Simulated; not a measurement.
# Ba2H2Br2Na5SCoO2, a composed functional: a self-consistent calculation at fixed positions

Program: an electronic-structure code (development build), plane waves with its own PAW datasets. The cell is a stack of two films. It was generated, and needn't be a real material.

## Input

Lengths are in Å, energies in eV and positions fractional. Keys for the starting density, mixing and convergence are left out.

```yaml
crystal:
  lattice:
    - [4.642178, -0.025626, 0.066067]
    - [-0.043308, 7.516056, -0.001268]
    - [0.146173, -0.00166, 10.07851]
  atoms:
    - { symbol: Ba, position: [0.612518, 0.276447, 0.106624] }
    - { symbol: Ba, position: [0.100476, 0.926761, 0.319906] }
    - { symbol: H, position: [0.094402, 0.097856, 0.109296] }
    - { symbol: H, position: [0.616057, 0.09587, 0.321273] }
    - { symbol: Br, position: [0.613981, 0.77595, 0.108743] }
    - { symbol: Br, position: [0.135255, 0.431222, 0.313632] }
    - { symbol: Na, position: [0.022736, 0.350958, 0.585079] }
    - { symbol: S, position: [0.498609, 0.355016, 0.83268] }
    - { symbol: Na, position: [0.513498, 0.101645, 0.600426] }
    - { symbol: Na, position: [0.003607, 0.098529, 0.835398] }
    - { symbol: Na, position: [0.508296, 0.600127, 0.592695] }
    - { symbol: Na, position: [0.996074, 0.594286, 0.833444] }
    - { symbol: Co, position: [0.002537, 0.848628, 0.588109] }
    - { symbol: O, position: [0.996738, 0.073869, 0.583809] }
    - { symbol: O, position: [0.010125, 0.625031, 0.591058] }
kpoints:
  mp_grid: { grid: [4, 3, 2], shift: [0.0, 0.5, 0.0] }
magnetization:
  spin_polarized: false
scf:
  occupations: { method: cold, width: 0.0144 }
  lower_state_search: "off"
hamiltonian:
  pseudopotentials: { kind: paw }
  xc: { exchange: { rpbe: 0.17, rpw86: 0.83 }, correlation: lda }
basis:
  ecutwfc: 420
```

## Result

- Free energy: -32674.6160 eV per cell, -2178.3077 eV per atom (its zero depends on the PAW datasets)
- Energy extrapolated to zero smearing: -32674.6149 eV per cell
- Valence electrons: 116
- k-points at the start of the run: 14
- Spin: not polarised

Electrons near each atom are the smooth valence density's integral over a sphere (radii in Å: Ba 1.40, H 0.66, Br 1.40, Na 1.40, S 1.32, Co 1.39, O 0.95). The spheres may overlap, only waves up to 11 Å⁻¹ are summed, and the values aren't ionic charges.

| Atom | Electrons |
|---|---|
| Ba 1 | 7.37 |
| Ba 2 | 7.38 |
| H 3 | 0.68 |
| H 4 | 0.69 |
| Br 5 | 6.10 |
| Br 6 | 6.13 |
| Na 7 | 8.63 |
| S 8 | 5.35 |
| Na 9 | 8.35 |
| Na 10 | 8.21 |
| Na 11 | 8.33 |
| Na 12 | 8.23 |
| Co 13 | 17.99 |
| O 14 | 5.76 |
| O 15 | 5.75 |

Long-wave Fourier components of the smooth valence density, as its integral over the cell times exp(-iG·r), in electrons:

| h k l | d, Å | Re | Im |
|---|---|---|---|
| 0 0 1 | 10.075 | -28.1 | 23.5 |
| 0 1 0 | 7.516 | 5.02 | 1.26 |
| 0 1 -1 | 6.024 | -5.16 | -8.26 |
| 0 1 1 | 6.024 | -8.15 | -12.7 |
| 0 0 2 | 5.038 | 5.22 | -30.2 |
| 1 0 0 | 4.641 | 28.8 | -0.56 |
| 1 0 1 | 4.262 | -20.0 | 23.4 |
| 0 1 -2 | 4.185 | -5.32 | 10.6 |
| 0 1 2 | 4.184 | 11.0 | -1.46 |
| 1 0 -1 | 4.170 | -16.6 | -8.25 |
| 1 -1 0 | 3.969 | 8.54 | -10.3 |
| 1 1 0 | 3.929 | 8.58 | 12.2 |
| 0 2 0 | 3.758 | 2.63 | -4.87 |
| 1 -1 1 | 3.724 | 2.92 | 6.84 |

This state isn't known to be the ground state.
